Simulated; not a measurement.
# TmRu2Ge2, a composed functional: a self-consistent calculation at fixed positions

Program: an electronic-structure code (development build), plane waves with its own PAW datasets. The cell matches entry 1538033 of the Crystallography Open Database, at 0.984 times its volume per atom.

## Input

Lengths are in Å, energies in eV and positions fractional. Keys for the starting density, mixing and convergence are left out.

```yaml
crystal:
  lattice:
    - [0.0, 4.179166, 0.0]
    - [4.179166, 0.0, 0.0]
    - [2.089583, 2.089583, -4.871881]
  atoms:
    - { symbol: Tm, position: [0.0, 0.0, 0.0] }
    - { symbol: Ru, position: [0.75, 0.25, 0.5] }
    - { symbol: Ru, position: [0.25, 0.75, 0.5] }
    - { symbol: Ge, position: [0.375, 0.375, 0.25] }
    - { symbol: Ge, position: [0.625, 0.625, 0.75] }
kpoints:
  mp_grid: { grid: [5, 5, 4], shift: [0.5, 0.5, 0.0] }
magnetization:
  spin_polarized: false
scf:
  occupations: { method: fermi_dirac }
  lower_state_search: "off"
hamiltonian:
  pseudopotentials: { kind: paw }
  xc: { exchange: { b88: 0.76, pbe: 0.24 }, correlation: pbesol }
basis:
  ecutwfc: 420
```

## Result

- Free energy: -33369.0146 eV per cell, -6673.8029 eV per atom (its zero depends on the PAW datasets)
- Energy extrapolated to zero smearing: -33368.7812 eV per cell
- Valence electrons: 83
- k-points at the start of the run: 33
- Spin: not polarised

Electrons near each atom are the smooth valence density's integral over a sphere (radii in Å: Tm 1.40, Ru 1.40, Ge 1.40). The spheres may overlap, only waves up to 11 Å⁻¹ are summed, and the values aren't ionic charges.

| Atom | Electrons |
|---|---|
| Tm 1 | 20.89 |
| Ru 2 | 15.48 |
| Ru 3 | 15.48 |
| Ge 4 | 13.64 |
| Ge 5 | 13.64 |

Long-wave Fourier components of the smooth valence density, as its integral over the cell times exp(-iG·r), in electrons:

| h k l | d, Å | Re | Im |
|---|---|---|---|
| 0 0 1 | 4.872 | -6.87 | 0.00 |
| 0 1 0 | 3.841 | 2.34 | 0.00 |
| 0 1 1 | 3.841 | 2.34 | 0.00 |
| 1 0 0 | 3.841 | 2.34 | 0.00 |
| 1 0 1 | 3.841 | 2.34 | 0.00 |
| 1 1 1 | 2.955 | 15.7 | 0.00 |
| 1 -1 0 | 2.955 | 15.7 | 0.00 |
| 0 1 2 | 2.564 | 26.7 | 0.00 |
| 0 1 -1 | 2.564 | 26.7 | 0.00 |
| 1 0 2 | 2.564 | 26.7 | 0.00 |
| 1 0 -1 | 2.564 | 26.7 | 0.00 |
| 1 1 0 | 2.527 | 30.3 | 0.00 |
| 1 1 2 | 2.527 | 30.3 | 0.00 |
| 1 -1 1 | 2.527 | 30.3 | 0.00 |

This state isn't known to be the ground state.
